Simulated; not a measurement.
# SiCe, PBE: a self-consistent calculation at fixed positions

Program: an electronic-structure code (development build), plane waves with its own PAW datasets. The cell is a known structure type with other elements put in, at an estimated volume. It was generated, and needn't be a real material.

## Input

Lengths are in Å, energies in eV and positions fractional. Keys for the starting density, mixing and convergence are left out.

```yaml
crystal:
  lattice:
    - [3.827503, 0.0, 0.0]
    - [0.0, 3.827503, 0.0]
    - [0.0, 0.0, 3.827503]
  atoms:
    - { symbol: Si, position: [0.0, 0.0, 0.0] }
    - { symbol: Ce, position: [0.5, 0.5, 0.5] }
kpoints:
  mp_grid: { grid: [5, 5, 5], shift: [0.5, 0.5, 0.5] }
magnetization:
  spin_polarized: false
scf:
  occupations: { method: fermi_dirac }
  lower_state_search: "off"
hamiltonian:
  pseudopotentials: { kind: paw }
  xc: pbe
basis:
  ecutwfc: 420
```

## Result

- Free energy: -7211.9717 eV per cell, -3605.9859 eV per atom (its zero depends on the PAW datasets)
- Energy extrapolated to zero smearing: -7211.8532 eV per cell
- Valence electrons: 16
- k-points at the start of the run: 10
- Spin: not polarised

Electrons near each atom are the smooth valence density's integral over a sphere (radii in Å: Si 1.40, Ce 1.40). The spheres may overlap, only waves up to 11 Å⁻¹ are summed, and the values aren't ionic charges.

| Atom | Electrons |
|---|---|
| Si 1 | 3.01 |
| Ce 2 | 9.26 |

Long-wave Fourier components of the smooth valence density, as its integral over the cell times exp(-iG·r), in electrons:

| h k l | d, Å | Re | Im |
|---|---|---|---|
| 0 0 1 | 3.828 | -4.49 | 0.00 |
| 0 1 0 | 3.828 | -4.49 | 0.00 |
| 1 0 0 | 3.828 | -4.49 | 0.00 |
| 0 1 1 | 2.707 | 4.47 | 0.00 |
| 0 1 -1 | 2.707 | 4.47 | 0.00 |
| 1 0 1 | 2.707 | 4.47 | 0.00 |
| 1 0 -1 | 2.707 | 4.47 | 0.00 |
| 1 1 0 | 2.707 | 4.47 | 0.00 |
| 1 -1 0 | 2.707 | 4.47 | 0.00 |
| 1 1 1 | 2.210 | -2.24 | 0.00 |
| 1 1 -1 | 2.210 | -2.24 | 0.00 |
| 1 -1 1 | 2.210 | -2.24 | 0.00 |
| 1 -1 -1 | 2.210 | -2.24 | 0.00 |
| 0 0 2 | 1.914 | 1.18 | 0.00 |

This state isn't known to be the ground state.
